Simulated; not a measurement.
# Co4N2, r2SCAN: a self-consistent calculation at fixed positions

Program: an electronic-structure code (development build), plane waves with its own PAW datasets. The cell is strained, with displaced atoms. It was generated, and needn't be a real material. It carries a charge of +2 e.

## Input

Lengths are in Å, energies in eV and positions fractional. Keys for the starting density, mixing and convergence are left out.

```yaml
crystal:
  lattice:
    - [2.932812, 0.046082, -0.005659]
    - [0.074377, 4.714768, 0.061171]
    - [-0.008616, 0.057701, 4.434699]
  atoms:
    - { symbol: Co, position: [0.001202, 0.345818, 0.266859], spin: 3.0 }
    - { symbol: Co, position: [0.440758, 0.162301, 0.745086], spin: 3.0 }
    - { symbol: Co, position: [0.016353, 0.712809, 0.726578], spin: 3.0 }
    - { symbol: Co, position: [0.532947, 0.838285, 0.235347], spin: 3.0 }
    - { symbol: "N", position: [0.979239, 0.021564, 0.005173] }
    - { symbol: "N", position: [0.467872, 0.492272, 0.511126] }
kpoints:
  mp_grid: { grid: [6, 4, 4], shift: [0.5, 0.0, 0.0] }
magnetization:
  spin_polarized: true
scf:
  occupations: { method: fermi_dirac }
hamiltonian:
  pseudopotentials: { kind: paw }
  xc: r2scan
total_charge: 2
basis:
  ecutwfc: 500
```

## Result

- Free energy: -21325.1974 eV per cell, -3554.1996 eV per atom (its zero depends on the PAW datasets)
- Energy extrapolated to zero smearing: -21325.1450 eV per cell
- Valence electrons: 76
- k-points at the start of the run: 48
- Spin: collinear
- Total spin moment of the cell: about 0.1 μB

Electrons near each atom are the smooth valence density's integral over a sphere (radii in Å: Co 1.39, N 1.02). The spheres may overlap, only waves up to 11 Å⁻¹ are summed, and the values aren't ionic charges. The spin moments are the program's own, from other spheres that don't overlap.

| Atom | Electrons | Spin moment, μB |
|---|---|---|
| Co 1 | 16.65 | 2.06 |
| Co 2 | 16.90 | -1.91 |
| Co 3 | 16.62 | -1.96 |
| Co 4 | 16.65 | 1.92 |
| N 5 | 4.95 | -0.03 |
| N 6 | 4.92 | 0.04 |

Long-wave Fourier components of the smooth valence density, as the integral over the cell of the density times exp(-iG·r), in electrons:

| h k l | d, Å | Re | Im |
|---|---|---|---|
| 0 1 0 | 4.712 | 3.71 | 1.39 |
| 0 0 1 | 4.434 | -2.79 | 0.15 |
| 0 1 1 | 3.272 | 7.55 | 4.30 |
| 0 1 -1 | 3.188 | 9.57 | -3.58 |
| 1 0 0 | 2.932 | 1.07 | -3.57 |
| 1 1 0 | 2.525 | -19.2 | 1.25 |
| 1 -1 0 | 2.455 | -10.2 | -0.62 |
| 1 0 -1 | 2.450 | -5.51 | 1.37 |
| 1 0 1 | 2.440 | 9.31 | 1.50 |
| 0 2 0 | 2.356 | -18.0 | 4.80 |
| 0 0 2 | 2.217 | -35.7 | -3.87 |
| 1 1 1 | 2.204 | -31.6 | 1.45 |
| 1 1 -1 | 2.185 | 32.4 | -5.54 |
| 1 -1 -1 | 2.163 | -36.5 | -2.09 |

This state isn't known to be the ground state.
